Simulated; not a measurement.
# K4Sn4As4, PBE: a self-consistent calculation at fixed positions

Program: an electronic-structure code (development build), plane waves with its own PAW datasets. The cell is a slab in vacuum. It was generated, and needn't be a real material.

## Input

Lengths are in Å, energies in eV and positions fractional. Keys for the starting density, mixing and convergence are left out.

```yaml
crystal:
  lattice:
    - [4.011812, 0.0, 0.0]
    - [-2.001242, 3.501134, 0.0]
    - [0.0, 0.0, 38.32441084]
  atoms:
    - { symbol: K, position: [0.317663, 0.643477, 0.37114526] }
    - { symbol: K, position: [0.266725, 0.5904, 0.69712929] }
    - { symbol: K, position: [0.684265, 0.321322, 0.20876634] }
    - { symbol: K, position: [0.653622, 0.291198, 0.53379461] }
    - { symbol: Sn, position: [0.985053, 0.970905, 0.46441649] }
    - { symbol: Sn, position: [0.971194, 0.938805, 0.79123366] }
    - { symbol: Sn, position: [0.985926, 0.98857, 0.30013781] }
    - { symbol: Sn, position: [0.945308, 0.931742, 0.62733208] }
    - { symbol: As, position: [0.333193, 0.650584, 0.26756729] }
    - { symbol: As, position: [0.291037, 0.61595, 0.59429376] }
    - { symbol: As, position: [0.642423, 0.307282, 0.42984795] }
    - { symbol: As, position: [0.610783, 0.246506, 0.75461839] }
kpoints:
  mp_grid: { grid: [5, 5, 1], shift: [0.0, 0.0, 0.0] }
magnetization:
  spin_polarized: false
scf:
  occupations: { method: fermi_dirac }
hamiltonian:
  pseudopotentials: { kind: paw }
  xc: pbe
basis:
  ecutwfc: 420
efield:
  axis: 3
  dipole_correction: true
```

## Result

- Free energy: -49675.6957 eV per cell, -4139.6413 eV per atom (its zero depends on the PAW datasets)
- Energy extrapolated to zero smearing: -49675.6363 eV per cell
- Valence electrons: 152
- k-points at the start of the run: 13
- Spin: not polarised

Electrons near each atom are the smooth valence density's integral over a sphere (radii in Å: K 1.40, Sn 1.40, As 1.40). The spheres may overlap, only waves up to 11 Å⁻¹ are summed, and the values aren't ionic charges.

| Atom | Electrons |
|---|---|
| K 1 | 7.87 |
| K 2 | 7.88 |
| K 3 | 7.85 |
| K 4 | 7.86 |
| Sn 5 | 12.28 |
| Sn 6 | 12.19 |
| Sn 7 | 12.32 |
| Sn 8 | 12.31 |
| As 9 | 14.17 |
| As 10 | 14.16 |
| As 11 | 14.13 |
| As 12 | 14.08 |

Long-wave Fourier components of the smooth valence density, as the integral over the cell of the density times exp(-iG·r), in electrons:

| h k l | d, Å | Re | Im |
|---|---|---|---|
| 0 0 1 | 38.324 | -66.7 | 4.41 |
| 0 0 2 | 19.162 | -32.3 | 4.34 |
| 0 0 3 | 12.775 | 4.56 | -0.65 |
| 0 0 4 | 9.581 | 23.4 | -8.36 |
| 0 0 5 | 7.665 | 19.7 | -14.0 |
| 0 0 6 | 6.387 | -34.9 | 40.9 |
| 0 0 7 | 5.475 | 7.54 | -23.6 |
| 0 0 8 | 4.791 | -0.06 | -7.53 |
| 0 0 9 | 4.258 | -0.87 | 4.41 |
| 0 0 10 | 3.832 | 8.00 | 8.18 |
| 0 1 0 | 3.501 | 4.50 | 1.49 |
| 0 1 1 | 3.487 | 3.49 | 5.68 |
| 0 1 -1 | 3.487 | -2.39 | -9.01 |
| 0 0 11 | 3.484 | 7.82 | 7.15 |

This state isn't known to be the ground state.
